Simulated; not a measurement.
# IrO3Rh2, PBE with spin-orbit coupling: a self-consistent calculation at fixed positions

Program: an electronic-structure code (development build), plane waves with its own PAW datasets. The cell is a known structure type with other elements put in, at an estimated volume. It was generated, and needn't be a real material.

## Input

Lengths are in Å, energies in eV and positions fractional. Keys for the starting density, mixing and convergence are left out.

```yaml
crystal:
  lattice:
    - [2.210125, 2.084071, 0.0]
    - [2.210125, -2.084071, 0.0]
    - [1.403984, 0.0, -9.815781]
  atoms:
    - { symbol: Ir, position: [0.702, 0.702, 0.495], spin: 1, spin_axis: [0.14159, 0.0, -0.98993] }
    - { symbol: O, position: [0.183, 0.183, 0.503] }
    - { symbol: O, position: [0.837, 0.837, 0.323] }
    - { symbol: Rh, position: [0.312, 0.312, 0.273], spin: 1, spin_axis: [0.14159, 0.0, -0.98993] }
    - { symbol: Rh, position: [0.182, 0.182, 0.719], spin: 1, spin_axis: [0.14159, 0.0, -0.98993] }
    - { symbol: O, position: [0.718, 0.718, 0.662] }
kpoints:
  mp_grid: { grid: [6, 6, 2], shift: [0.5, 0.5, 0.0] }
magnetization:
  noncollinear: true
  spin_orbit: true
scf:
  occupations: { method: fermi_dirac, width: 0.0238 }
hamiltonian:
  pseudopotentials: { kind: paw_fr }
  xc: pbe
basis:
  ecutwfc: 420
```

## Result

- Free energy: -26465.1008 eV per cell, -4410.8501 eV per atom (its zero depends on the PAW datasets)
- Energy extrapolated to zero smearing: -26465.0950 eV per cell
- Valence electrons: 69
- k-points at the start of the run: 42
- Spin: spinor wavefunctions
- Total spin moment of the cell: about (-1.0, 0.0, -0.1) μB

Electrons near each atom are the smooth valence density's integral over a sphere (radii in Å: Ir 1.40, O 0.95, Rh 1.40). The spheres may overlap, only waves up to 11 Å⁻¹ are summed, and the values aren't ionic charges. The spin moments are the program's own, under a smooth weight round each atom that overlaps its neighbours', so an atom can show some of a neighbour's spin and they needn't add up to the total.

| Atom | Electrons | Spin moment (x, y, z), μB |
|---|---|---|
| Ir 1 | 17.66 | -0.06, 0.00, 0.00 |
| O 2 | 5.76 | -0.10, 0.00, -0.01 |
| O 3 | 5.90 | -0.03, 0.00, -0.01 |
| Rh 4 | 16.22 | -0.05, 0.00, 0.00 |
| Rh 5 | 16.20 | -0.61, 0.00, -0.10 |
| O 6 | 5.97 | -0.13, 0.00, -0.01 |

Long-wave Fourier components of the smooth valence density, as its integral over the cell times exp(-iG·r), in electrons:

| h k l | d, Å | Re | Im |
|---|---|---|---|
| 0 0 1 | 9.816 | -32.9 | -0.80 |
| 0 0 2 | 4.908 | -13.2 | -1.21 |
| 0 0 3 | 3.272 | 5.00 | 1.34 |
| 0 1 0 | 3.018 | 0.61 | -6.28 |
| 1 0 0 | 3.018 | 0.61 | -6.28 |
| 0 1 1 | 2.967 | 0.13 | -0.23 |
| 1 0 1 | 2.967 | 0.13 | -0.23 |
| 0 1 -1 | 2.809 | 0.47 | -10.9 |
| 1 0 -1 | 2.809 | 0.47 | -10.9 |
| 0 1 2 | 2.691 | -2.77 | 17.2 |
| 1 0 2 | 2.691 | -2.77 | 17.2 |
| 0 1 -2 | 2.466 | -1.26 | 16.3 |
| 1 0 -2 | 2.466 | -1.26 | 16.3 |
| 0 0 4 | 2.454 | 22.0 | 1.50 |

This state isn't known to be the ground state.
